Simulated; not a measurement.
# F6CdTi, a composed functional: a self-consistent calculation at fixed positions

Program: an electronic-structure code (development build), plane waves with its own PAW datasets. The cell is strained, with displaced atoms. It was generated, and needn't be a real material.

## Input

Lengths are in Å, energies in eV and positions fractional. Keys for the starting density, mixing and convergence are left out.

```yaml
crystal:
  lattice:
    - [5.333887, -0.004406, 5.7e-05]
    - [-2.67076, 4.629541, -0.002342]
    - [-2.668165, 1.542291, 4.70064]
  atoms:
    - { symbol: F, position: [0.40734, 0.96818, 0.223524] }
    - { symbol: F, position: [0.0061, 0.238179, 0.152706] }
    - { symbol: F, position: [0.754014, 0.584197, 0.18711] }
    - { symbol: F, position: [0.61493, 0.026757, 0.799306] }
    - { symbol: F, position: [0.005211, 0.830118, 0.760719] }
    - { symbol: F, position: [0.251349, 0.411479, 0.79816] }
    - { symbol: Cd, position: [0.017068, 0.022167, 0.994325] }
    - { symbol: Ti, position: [0.490358, 0.490767, 0.515681] }
kpoints:
  mp_grid: { grid: [3, 3, 2], shift: [0, 0, 0] }
magnetization:
  spin_polarized: false
scf:
  occupations: { method: cold, width: 0.0632 }
hamiltonian:
  pseudopotentials: { kind: paw }
  xc:
    exchange: pbe
    correlation: pbe
    exx: { coeff: 0.403, omega: 0.323 }
basis:
  ecutwfc: 420
```

## Result

The hybrid ran on the mesh above. Its free energy and density were then corrected to a 4×4×4 mesh, by adding the change that a PBE run showed between the two meshes.

- Free energy: -15600.5756 eV per cell, -1950.0719 eV per atom (its zero depends on the PAW datasets)
- Valence electrons: 74
- k-points at the start of the run: 10
- Spin: not polarised

Electrons near each atom are the smooth valence density's integral over a sphere (radii in Å: F 0.96, Cd 1.40, Ti 1.40). The spheres may overlap, only waves up to 11 Å⁻¹ are summed, and the values aren't ionic charges.

| Atom | Electrons |
|---|---|
| F 1 | 6.72 |
| F 2 | 6.80 |
| F 3 | 6.70 |
| F 4 | 6.74 |
| F 5 | 6.72 |
| F 6 | 6.76 |
| Cd 7 | 20.10 |
| Ti 8 | 9.69 |

Long-wave Fourier components of the smooth valence density, as the integral over the cell of the density times exp(-iG·r), in electrons:

| h k l | d, Å | Re | Im |
|---|---|---|---|
| 0 0 1 | 4.701 | 19.3 | 2.55 |
| 0 1 0 | 4.398 | 12.6 | -3.37 |
| 1 -1 -1 | 4.394 | 12.8 | -1.01 |
| 1 0 0 | 4.388 | 10.2 | -1.93 |
| 1 -1 0 | 3.868 | 22.0 | 1.86 |
| 0 1 1 | 3.867 | 20.7 | -2.56 |
| 1 0 -1 | 3.864 | 20.3 | -1.42 |
| 0 1 -1 | 2.806 | 20.7 | -5.85 |
| 1 -1 -2 | 2.803 | 23.4 | 4.39 |
| 1 0 1 | 2.802 | 24.6 | 1.08 |
| 1 -2 -1 | 2.672 | 3.27 | 1.64 |
| 1 1 0 | 2.668 | 8.83 | -2.57 |
| 2 -1 -1 | 2.667 | 0.59 | 1.57 |
| 1 -1 1 | 2.409 | 1.98 | 6.32 |

This state isn't known to be the ground state.
